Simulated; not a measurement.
# Ir4Br4V2, r2SCAN: a self-consistent calculation at fixed positions

Program: an electronic-structure code (development build), plane waves with its own PAW datasets. The cell is a known structure type with other elements put in, at an estimated volume. It was generated, and needn't be a real material.

## Input

Lengths are in Å, energies in eV and positions fractional. Keys for the starting density, mixing and convergence are left out.

```yaml
crystal:
  lattice:
    - [3.182598, 5.425849, 0.0]
    - [-3.122524, 5.425849, 0.0]
    - [-0.071344, -2.983822, 6.252685]
  atoms:
    - { symbol: Ir, position: [0.0388, 0.7434, 0.1332] }
    - { symbol: Ir, position: [0.9612, 0.2566, 0.8668] }
    - { symbol: Br, position: [0.6519, 0.582, 0.2301] }
    - { symbol: Br, position: [0.3481, 0.418, 0.7699] }
    - { symbol: Ir, position: [0.0907, 0.0785, 0.3254] }
    - { symbol: Ir, position: [0.9093, 0.9215, 0.6746] }
    - { symbol: V, position: [0.2534, 0.8742, 0.0003] }
    - { symbol: V, position: [0.7466, 0.1258, 0.9997] }
    - { symbol: Br, position: [0.5222, 0.8284, 0.77] }
    - { symbol: Br, position: [0.4778, 0.1716, 0.23] }
kpoints:
  mp_grid: { grid: [4, 4, 3], shift: [0.0, 0.5, 0.5] }
magnetization:
  spin_polarized: false
scf:
  occupations: { method: fermi_dirac }
  lower_state_search: "off"
hamiltonian:
  pseudopotentials: { kind: paw }
  xc: r2scan
basis:
  ecutwfc: 500
```

## Result

- Free energy: -64793.3607 eV per cell, -6479.3361 eV per atom (its zero depends on the PAW datasets)
- Energy extrapolated to zero smearing: -64793.1574 eV per cell
- Valence electrons: 122
- k-points at the start of the run: 24
- Spin: not polarised

Electrons near each atom are the smooth valence density's integral over a sphere (radii in Å: Ir 1.40, Br 1.40, V 1.40). The spheres may overlap, only waves up to 11 Å⁻¹ are summed, and the values aren't ionic charges.

| Atom | Electrons |
|---|---|
| Ir 1 | 16.34 |
| Ir 2 | 16.34 |
| Br 3 | 6.14 |
| Br 4 | 6.14 |
| Ir 5 | 16.30 |
| Ir 6 | 16.30 |
| V 7 | 12.65 |
| V 8 | 12.65 |
| Br 9 | 6.14 |
| Br 10 | 6.14 |

Long-wave Fourier components of the smooth valence density, as its integral over the cell times exp(-iG·r), in electrons:

| h k l | d, Å | Re | Im |
|---|---|---|---|
| 0 0 1 | 6.253 | 32.2 | 0.00 |
| 1 0 0 | 5.304 | 34.4 | 0.00 |
| 0 1 0 | 5.298 | 35.2 | 0.00 |
| 1 1 -1 | 5.054 | 15.3 | 0.00 |
| 1 1 0 | 4.897 | 29.2 | 0.00 |
| 1 0 -1 | 4.632 | 16.3 | 0.00 |
| 0 1 -1 | 4.585 | -1.97 | 0.00 |
| 0 1 1 | 3.656 | 7.72 | 0.00 |
| 1 0 1 | 3.636 | -5.69 | 0.00 |
| 1 1 -2 | 3.376 | -27.6 | 0.00 |
| 1 1 1 | 3.237 | 7.53 | 0.00 |
| 1 -1 0 | 3.152 | 6.30 | 0.00 |
| 2 1 -1 | 3.134 | 0.39 | 0.00 |
| 0 0 2 | 3.126 | -9.42 | 0.00 |

This state isn't known to be the ground state.
